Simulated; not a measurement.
# Pd3Tl3Y2, r2SCAN: a self-consistent calculation at fixed positions

Program: an electronic-structure code (development build), plane waves with its own PAW datasets. The cell is a crystal's, with a point defect. It was generated, and needn't be a real material.

## Input

Lengths are in Å, energies in eV and positions fractional. Keys for the starting density, mixing and convergence are left out.

```yaml
crystal:
  lattice:
    - [3.920024, 6.587703, 0.076335]
    - [-3.887297, 6.568808, -0.089952]
    - [0.080504, -0.003806, 3.621342]
  atoms:
    - { symbol: Pd, position: [0.028777, 0.004477, 0.523782] }
    - { symbol: Tl, position: [0.215852, 0.799447, 0.958055] }
    - { symbol: Tl, position: [0.783114, 0.996298, 0.023566] }
    - { symbol: Tl, position: [0.964849, 0.290966, 0.052425] }
    - { symbol: Pd, position: [0.311288, 0.370931, 0.93272] }
    - { symbol: Pd, position: [0.650637, 0.683494, 0.013541] }
    - { symbol: "Y", position: [0.36268, 0.026591, 0.590308] }
    - { symbol: "Y", position: [0.996198, 0.577147, 0.510287] }
kpoints:
  mp_grid: { grid: [3, 3, 5], shift: [0.0, 0.0, 0.0] }
magnetization:
  spin_polarized: false
scf:
  occupations: { method: fermi_dirac }
  lower_state_search: "off"
hamiltonian:
  pseudopotentials: { kind: paw }
  xc: r2scan
basis:
  ecutwfc: 500
```

## Result

- Free energy: -63052.1911 eV per cell, -7881.5239 eV per atom (its zero depends on the PAW datasets)
- Energy extrapolated to zero smearing: -63052.1066 eV per cell
- Valence electrons: 115
- k-points at the start of the run: 23
- Spin: not polarised

Electrons near each atom are the smooth valence density's integral over a sphere (radii in Å: Pd 1.40, Tl 1.40, Y 1.40). The spheres may overlap, only waves up to 11 Å⁻¹ are summed, and the values aren't ionic charges.

| Atom | Electrons |
|---|---|
| Pd 1 | 18.02 |
| Tl 2 | 11.83 |
| Tl 3 | 11.45 |
| Tl 4 | 11.57 |
| Pd 5 | 17.30 |
| Pd 6 | 17.25 |
| Y 7 | 8.97 |
| Y 8 | 8.96 |

Long-wave Fourier components of the smooth valence density, as its integral over the cell times exp(-iG·r), in electrons:

| h k l | d, Å | Re | Im |
|---|---|---|---|
| 1 0 0 | 6.725 | 19.2 | -9.08 |
| 0 1 0 | 6.696 | 11.1 | 5.48 |
| 1 1 0 | 6.578 | -1.36 | -5.71 |
| 1 -1 0 | 3.901 | 21.1 | 8.63 |
| 2 1 0 | 3.831 | 28.6 | -7.62 |
| 1 2 0 | 3.815 | 34.5 | 0.98 |
| 0 0 1 | 3.619 | 24.5 | 8.42 |
| 2 0 0 | 3.363 | -3.57 | 1.45 |
| 0 2 0 | 3.348 | 7.07 | 4.56 |
| 2 2 0 | 3.289 | -5.48 | -0.74 |
| 1 0 1 | 3.236 | -4.27 | 3.74 |
| 0 1 -1 | 3.236 | -17.8 | 0.29 |
| 1 1 -1 | 3.174 | -1.69 | 2.81 |
| 1 1 1 | 3.168 | -10.5 | 1.64 |

This state isn't known to be the ground state.
